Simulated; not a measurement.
# As8Mn8Rb7K, r2SCAN: a self-consistent calculation at fixed positions

Program: an electronic-structure code (development build), plane waves with its own PAW datasets. The cell is a crystal's, with a point defect. It was generated, and needn't be a real material.

## Input

Lengths are in Å, energies in eV and positions fractional. Keys for the starting density, mixing and convergence are left out.

```yaml
crystal:
  lattice:
    - [8.780054, 4.406872, -0.364732]
    - [0.173179, 8.467387, -0.027439]
    - [-0.321655, -0.025144, 7.853433]
  atoms:
    - { symbol: As, position: [0.013942, 0.23291, 0.173078] }
    - { symbol: As, position: [0.99302, 0.76265, 0.194321] }
    - { symbol: As, position: [0.5225, 0.987906, 0.193513] }
    - { symbol: As, position: [0.506794, 0.49063, 0.173583] }
    - { symbol: As, position: [0.243138, 0.387714, 0.826298] }
    - { symbol: As, position: [0.250504, 0.87986, 0.833492] }
    - { symbol: As, position: [0.741393, 0.132381, 0.815135] }
    - { symbol: As, position: [0.747269, 0.658258, 0.810354] }
    - { symbol: Mn, position: [0.998867, 0.003761, 0.020288] }
    - { symbol: Mn, position: [0.002177, 0.498029, 0.004904] }
    - { symbol: Mn, position: [0.511792, 0.259968, 0.9936] }
    - { symbol: Mn, position: [0.500617, 0.750426, 0.011932] }
    - { symbol: Mn, position: [0.244178, 0.123229, 0.994427] }
    - { symbol: Mn, position: [0.251979, 0.62885, 0.010301] }
    - { symbol: Mn, position: [0.741828, 0.375995, 0.018429] }
    - { symbol: Mn, position: [0.746789, 0.881336, 0.012552] }
    - { symbol: Rb, position: [0.013784, 0.232186, 0.645042] }
    - { symbol: Rb, position: [0.983682, 0.739059, 0.648978] }
    - { symbol: Rb, position: [0.472954, 0.021328, 0.622455] }
    - { symbol: Rb, position: [0.503596, 0.513998, 0.637191] }
    - { symbol: Rb, position: [0.247817, 0.381898, 0.356192] }
    - { symbol: K, position: [0.264645, 0.858367, 0.364393] }
    - { symbol: Rb, position: [0.753745, 0.118707, 0.343163] }
    - { symbol: Rb, position: [0.739327, 0.608086, 0.356063] }
kpoints:
  mp_grid: { grid: [2, 3, 3], shift: [0.5, 0.0, 0.5] }
magnetization:
  spin_polarized: false
scf:
  occupations: { method: fermi_dirac }
  lower_state_search: "off"
hamiltonian:
  pseudopotentials: { kind: paw }
  xc: r2scan
basis:
  ecutwfc: 500
```

## Result

- Free energy: -94631.4306 eV per cell, -3942.9763 eV per atom (its zero depends on the PAW datasets)
- Energy extrapolated to zero smearing: -94630.9260 eV per cell
- Valence electrons: 312
- k-points at the start of the run: 9
- Spin: not polarised

Electrons near each atom are the smooth valence density's integral over a sphere (radii in Å: As 1.40, Mn 1.40, Rb 1.40, K 1.40). The spheres may overlap, only waves up to 11 Å⁻¹ are summed, and the values aren't ionic charges.

| Atom | Electrons |
|---|---|
| As 1 | 14.28 |
| As 2 | 14.18 |
| As 3 | 14.15 |
| As 4 | 14.35 |
| As 5 | 14.18 |
| As 6 | 14.24 |
| As 7 | 14.13 |
| As 8 | 14.11 |
| Mn 9 | 14.40 |
| Mn 10 | 14.25 |
| Mn 11 | 14.37 |
| Mn 12 | 14.32 |
| Mn 13 | 14.34 |
| Mn 14 | 14.33 |
| Mn 15 | 14.29 |
| Mn 16 | 14.41 |
| Rb 17 | 7.52 |
| Rb 18 | 7.53 |
| Rb 19 | 7.51 |
| Rb 20 | 7.52 |
| Rb 21 | 7.52 |
| K 22 | 7.87 |
| Rb 23 | 7.56 |
| Rb 24 | 7.54 |

Long-wave Fourier components of the smooth valence density, as the integral over the cell of the density times exp(-iG·r), in electrons:

| h k l | d, Å | Re | Im |
|---|---|---|---|
| 1 0 0 | 8.667 | -1.93 | 1.82 |
| 0 0 1 | 7.834 | 121 | -7.59 |
| 1 1 0 | 7.727 | 2.51 | 0.89 |
| 0 1 0 | 7.487 | 3.07 | 1.98 |
| 1 0 -1 | 6.061 | -2.82 | 0.76 |
| 1 1 -1 | 5.614 | 5.86 | 6.73 |
| 1 0 1 | 5.591 | 4.46 | 0.12 |
| 0 1 1 | 5.500 | 1.99 | -3.63 |
| 1 1 1 | 5.395 | 4.43 | -5.16 |
| 0 1 -1 | 5.330 | -1.33 | 0.01 |
| 2 1 0 | 4.863 | -10.4 | -0.72 |
| 1 -1 0 | 4.685 | 4.57 | 3.65 |
| 2 0 0 | 4.333 | -1.64 | -10.4 |
| 2 1 -1 | 4.269 | -8.21 | 1.81 |

This state isn't known to be the ground state. Spin polarisation was switched off, and a magnetic state may lie much lower.
